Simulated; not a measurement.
# K3P3Na3, r2SCAN: a self-consistent calculation at fixed positions

Program: an electronic-structure code (development build), plane waves with its own PAW datasets. The cell is a known structure type with other elements put in, at an estimated volume. It was generated, and needn't be a real material.

## Input

Lengths are in Å, energies in eV and positions fractional. Keys for the starting density, mixing and convergence are left out.

```yaml
crystal:
  lattice:
    - [4.029258, 6.978877, 0.0]
    - [-4.029258, 6.978877, 0.0]
    - [0.0, 0.0, 4.745796]
  atoms:
    - { symbol: K, position: [0.58525, 0.41475, 0.5] }
    - { symbol: K, position: [0.41475, 0.0, 0.5] }
    - { symbol: K, position: [0.0, 0.58525, 0.5] }
    - { symbol: P, position: [0.33333, 0.33334, 0.0] }
    - { symbol: P, position: [0.66667, 0.66666, 0.0] }
    - { symbol: Na, position: [0.238, 0.762, 0.0] }
    - { symbol: Na, position: [0.762, 0.0, 0.0] }
    - { symbol: Na, position: [0.0, 0.238, 0.0] }
    - { symbol: P, position: [0.0, 0.0, 0.5] }
kpoints:
  mp_grid: { grid: [3, 3, 4], shift: [0.0, 0.0, 0.0] }
magnetization:
  spin_polarized: false
scf:
  occupations: { method: methfessel_paxton, width: 0.2843 }
  lower_state_search: "off"
hamiltonian:
  pseudopotentials: { kind: paw }
  xc: r2scan
total_charge: -1
basis:
  ecutwfc: 500
```

## Result

- Free energy: -11369.5733 eV per cell, -1263.2859 eV per atom (its zero depends on the PAW datasets)
- Energy extrapolated to zero smearing: -11369.5602 eV per cell
- Valence electrons: 70
- k-points at the start of the run: 9
- Spin: not polarised

Electrons near each atom are the smooth valence density's integral over a sphere (radii in Å: K 1.40, P 1.39, Na 1.40). The spheres may overlap, only waves up to 11 Å⁻¹ are summed, and the values aren't ionic charges.

| Atom | Electrons |
|---|---|
| K 1 | 7.87 |
| K 2 | 7.87 |
| K 3 | 7.87 |
| P 4 | 4.21 |
| P 5 | 4.21 |
| Na 6 | 8.26 |
| Na 7 | 8.26 |
| Na 8 | 8.26 |
| P 9 | 4.30 |

Long-wave Fourier components of the smooth valence density, as its integral over the cell times exp(-iG·r), in electrons:

| h k l | d, Å | Re | Im |
|---|---|---|---|
| 1 1 0 | 6.979 | 3.94 | 0.00 |
| 0 1 0 | 6.979 | 3.94 | 0.00 |
| 1 0 0 | 6.979 | 3.94 | 0.00 |
| 0 0 1 | 4.746 | 6.17 | 0.00 |
| 1 2 0 | 4.029 | -4.79 | 1.67 |
| 2 1 0 | 4.029 | -4.79 | -1.67 |
| 1 -1 0 | 4.029 | -4.79 | 1.67 |
| 0 1 1 | 3.924 | 6.92 | 0.00 |
| 0 1 -1 | 3.924 | 6.92 | 0.00 |
| 1 0 1 | 3.924 | 6.92 | 0.00 |
| 1 0 -1 | 3.924 | 6.92 | 0.00 |
| 1 1 1 | 3.924 | 6.92 | 0.00 |
| 1 1 -1 | 3.924 | 6.92 | 0.00 |
| 2 2 0 | 3.489 | 4.36 | 0.00 |

This state isn't known to be the ground state.
